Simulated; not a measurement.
# ClScO4Bi2, r2SCAN: a self-consistent calculation at fixed positions

Program: an electronic-structure code (development build), plane waves with its own PAW datasets. The cell is a known structure type with other elements put in, then strained and with its atoms displaced. It was generated, and needn't be a real material.

## Input

Lengths are in Å, energies in eV and positions fractional. Keys for the starting density, mixing and convergence are left out.

```yaml
crystal:
  lattice:
    - [4.028598, 0.115258, 0.038694]
    - [0.115258, 3.870267, 0.05415]
    - [0.08963, 0.125433, 8.775629]
  atoms:
    - { symbol: Cl, position: [0.990102, 0.006707, 0.503196] }
    - { symbol: Sc, position: [0.011766, 0.980308, 0.006218] }
    - { symbol: O, position: [0.500417, 0.00781, 0.848808] }
    - { symbol: O, position: [0.002093, 0.510602, 0.853389] }
    - { symbol: O, position: [0.506511, 0.022039, 0.157031] }
    - { symbol: O, position: [0.986199, 0.489452, 0.145967] }
    - { symbol: Bi, position: [0.516697, 0.479936, 0.724871] }
    - { symbol: Bi, position: [0.484227, 0.50943, 0.281453] }
kpoints:
  mp_grid: { grid: [5, 5, 2], shift: [0.0, 0.5, 0.5] }
magnetization:
  spin_polarized: false
scf:
  occupations: { method: gaussian, width: 0.2001 }
  lower_state_search: "off"
hamiltonian:
  pseudopotentials: { kind: paw }
  xc: r2scan
basis:
  ecutwfc: 500
```

## Result

- Free energy: -30326.3106 eV per cell, -3790.7888 eV per atom (its zero depends on the PAW datasets)
- Energy extrapolated to zero smearing: -30326.3106 eV per cell
- Valence electrons: 72
- k-points at the start of the run: 25
- Spin: not polarised

Electrons near each atom are the smooth valence density's integral over a sphere (radii in Å: Cl 1.28, Sc 1.40, O 0.95, Bi 1.40). The spheres may overlap, only waves up to 11 Å⁻¹ are summed, and the values aren't ionic charges.

| Atom | Electrons |
|---|---|
| Cl 1 | 6.20 |
| Sc 2 | 9.28 |
| O 3 | 5.70 |
| O 4 | 5.66 |
| O 5 | 5.68 |
| O 6 | 5.66 |
| Bi 7 | 12.68 |
| Bi 8 | 12.63 |

Long-wave Fourier components of the smooth valence density, as its integral over the cell times exp(-iG·r), in electrons:

| h k l | d, Å | Re | Im |
|---|---|---|---|
| 0 0 1 | 8.772 | 12.4 | -0.25 |
| 0 0 2 | 4.386 | -13.3 | 0.09 |
| 1 0 0 | 4.023 | -7.40 | 0.41 |
| 0 1 0 | 3.864 | -7.29 | -0.87 |
| 1 0 1 | 3.683 | 5.17 | -0.55 |
| 1 0 -1 | 3.631 | 7.78 | -0.29 |
| 0 1 1 | 3.573 | 6.33 | 0.29 |
| 0 1 -1 | 3.501 | 4.76 | 0.85 |
| 1 0 2 | 2.993 | 26.2 | -1.75 |
| 0 1 2 | 2.940 | 21.5 | 0.36 |
| 1 0 -2 | 2.938 | 23.4 | 0.84 |
| 0 0 3 | 2.924 | -6.43 | -0.55 |
| 1 1 0 | 2.871 | 6.61 | 1.51 |
| 0 1 -2 | 2.861 | 23.5 | 2.32 |

This state isn't known to be the ground state.
